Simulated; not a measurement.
# YOs2Si2, r2SCAN: a self-consistent calculation at fixed positions

Program: an electronic-structure code (development build), plane waves with its own PAW datasets. The cell is strained, with displaced atoms. It was generated, and needn't be a real material.

## Input

Lengths are in Å, energies in eV and positions fractional. Keys for the starting density, mixing and convergence are left out.

```yaml
crystal:
  lattice:
    - [-0.104708, 4.097674, 0.091958]
    - [4.204028, -0.104708, 0.148731]
    - [1.875393, 1.888738, -4.875493]
  atoms:
    - { symbol: "Y", position: [0.948726, 0.978489, 0.998597] }
    - { symbol: Os, position: [0.813766, 0.203385, 0.486649] }
    - { symbol: Os, position: [0.250989, 0.715983, 0.472938] }
    - { symbol: Si, position: [0.347628, 0.442414, 0.175004] }
    - { symbol: Si, position: [0.601633, 0.664294, 0.768548] }
kpoints:
  mp_grid: { grid: [5, 5, 4], shift: [0.0, 0.0, 0.0] }
magnetization:
  spin_polarized: false
scf:
  occupations: { method: fermi_dirac }
  lower_state_search: "off"
hamiltonian:
  pseudopotentials: { kind: paw }
  xc: r2scan
basis:
  ecutwfc: 500
```

## Result

- Free energy: -27933.5758 eV per cell, -5586.7152 eV per atom (its zero depends on the PAW datasets)
- Energy extrapolated to zero smearing: -27933.5100 eV per cell
- Valence electrons: 51
- k-points at the start of the run: 51
- Spin: not polarised

Electrons near each atom are the smooth valence density's integral over a sphere (radii in Å: Y 1.40, Os 1.40, Si 1.40). The spheres may overlap, only waves up to 11 Å⁻¹ are summed, and the values aren't ionic charges.

| Atom | Electrons |
|---|---|
| Y 1 | 8.93 |
| Os 2 | 15.07 |
| Os 3 | 15.01 |
| Si 4 | 4.31 |
| Si 5 | 4.17 |

Long-wave Fourier components of the smooth valence density, as its integral over the cell times exp(-iG·r), in electrons:

| h k l | d, Å | Re | Im |
|---|---|---|---|
| 0 0 1 | 4.982 | -16.1 | -2.96 |
| 0 1 0 | 3.967 | 4.89 | 2.18 |
| 1 0 0 | 3.848 | 8.11 | 0.84 |
| 0 1 1 | 3.768 | 3.62 | 1.48 |
| 1 0 1 | 3.724 | -2.08 | 1.52 |
| 1 -1 0 | 3.008 | -8.83 | 10.1 |
| 1 1 1 | 2.853 | -10.4 | -0.81 |
| 0 1 -1 | 2.700 | 3.66 | 0.16 |
| 1 0 -1 | 2.640 | 2.57 | 2.17 |
| 1 -1 1 | 2.595 | 18.7 | -3.66 |
| 1 1 0 | 2.568 | 18.9 | 2.61 |
| 1 -1 -1 | 2.556 | 16.7 | -7.40 |
| 1 0 2 | 2.522 | 8.20 | 1.68 |
| 0 1 2 | 2.517 | 3.73 | 0.24 |

This state isn't known to be the ground state.
